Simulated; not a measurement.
# KNiSc2F11, a composed functional: a self-consistent calculation at fixed positions

Program: an electronic-structure code (development build), plane waves with its own PAW datasets. The cell is a known structure type with other elements put in, then strained and with its atoms displaced. It was generated, and needn't be a real material.

## Input

Lengths are in Å, energies in eV and positions fractional. Keys for the starting density, mixing and convergence are left out.

```yaml
crystal:
  lattice:
    - [4.535639, 3.423524, 0.04683]
    - [4.514585, -3.39513, 0.043591]
    - [3.357205, 0.007396, -7.081947]
  atoms:
    - { symbol: K, position: [0.023873, 0.97273, 0.996057] }
    - { symbol: Ni, position: [0.029713, 0.008421, 0.480982] }
    - { symbol: Sc, position: [0.52092, 0.526087, 0.733163] }
    - { symbol: Sc, position: [0.489582, 0.494459, 0.234518] }
    - { symbol: F, position: [0.493925, 0.486889, 0.51246] }
    - { symbol: F, position: [0.310841, 0.655467, 0.002988] }
    - { symbol: F, position: [0.653234, 0.330583, 0.962887] }
    - { symbol: F, position: [0.277248, 0.246055, 0.325408] }
    - { symbol: F, position: [0.715857, 0.743284, 0.655237] }
    - { symbol: F, position: [0.243993, 0.24482, 0.907137] }
    - { symbol: F, position: [0.706501, 0.755359, 0.106184] }
    - { symbol: F, position: [0.208692, 0.813284, 0.673012] }
    - { symbol: F, position: [0.173794, 0.762523, 0.31218] }
    - { symbol: F, position: [0.743905, 0.179581, 0.335749] }
    - { symbol: F, position: [0.789192, 0.222674, 0.710459] }
kpoints:
  mp_grid: { grid: [4, 4, 3], shift: [0.5, 0.0, 0.0] }
magnetization:
  spin_polarized: false
scf:
  occupations: { method: fermi_dirac }
  lower_state_search: "off"
hamiltonian:
  pseudopotentials: { kind: paw }
  xc: { exchange: r2scan, correlation: pbe }
basis:
  ecutwfc: 500
```

## Result

- Free energy: -20584.5853 eV per cell, -1372.3057 eV per atom (its zero depends on the PAW datasets)
- Energy extrapolated to zero smearing: -20584.4241 eV per cell
- Valence electrons: 126
- k-points at the start of the run: 24
- Spin: not polarised

Electrons near each atom are the smooth valence density's integral over a sphere (radii in Å: K 1.40, Ni 1.38, Sc 1.40, F 0.96). The spheres may overlap, only waves up to 11 Å⁻¹ are summed, and the values aren't ionic charges.

| Atom | Electrons |
|---|---|
| K 1 | 8.23 |
| Ni 2 | 16.95 |
| Sc 3 | 10.90 |
| Sc 4 | 9.94 |
| F 5 | 6.82 |
| F 6 | 6.74 |
| F 7 | 6.68 |
| F 8 | 6.75 |
| F 9 | 6.83 |
| F 10 | 6.64 |
| F 11 | 6.73 |
| F 12 | 6.71 |
| F 13 | 6.71 |
| F 14 | 6.70 |
| F 15 | 6.67 |

Long-wave Fourier components of the smooth valence density, as its integral over the cell times exp(-iG·r), in electrons:

| h k l | d, Å | Re | Im |
|---|---|---|---|
| 0 0 1 | 7.115 | -8.81 | -0.18 |
| 1 0 0 | 5.263 | -5.21 | -3.88 |
| 0 1 0 | 5.232 | -0.24 | 0.90 |
| 1 0 1 | 4.906 | -16.8 | -1.29 |
| 0 1 1 | 4.885 | -13.2 | -2.17 |
| 1 1 1 | 4.458 | -5.53 | 4.48 |
| 1 1 0 | 4.108 | 53.0 | -0.79 |
| 1 0 -1 | 3.775 | -2.99 | 1.61 |
| 0 1 -1 | 3.762 | -9.16 | 3.12 |
| 0 0 2 | 3.558 | 5.54 | 2.94 |
| 1 1 2 | 3.516 | 2.11 | 2.04 |
| 1 -1 0 | 3.409 | 35.5 | -4.17 |
| 1 0 2 | 3.400 | 33.7 | 1.86 |
| 0 1 2 | 3.394 | 43.3 | 6.46 |

This state isn't known to be the ground state.
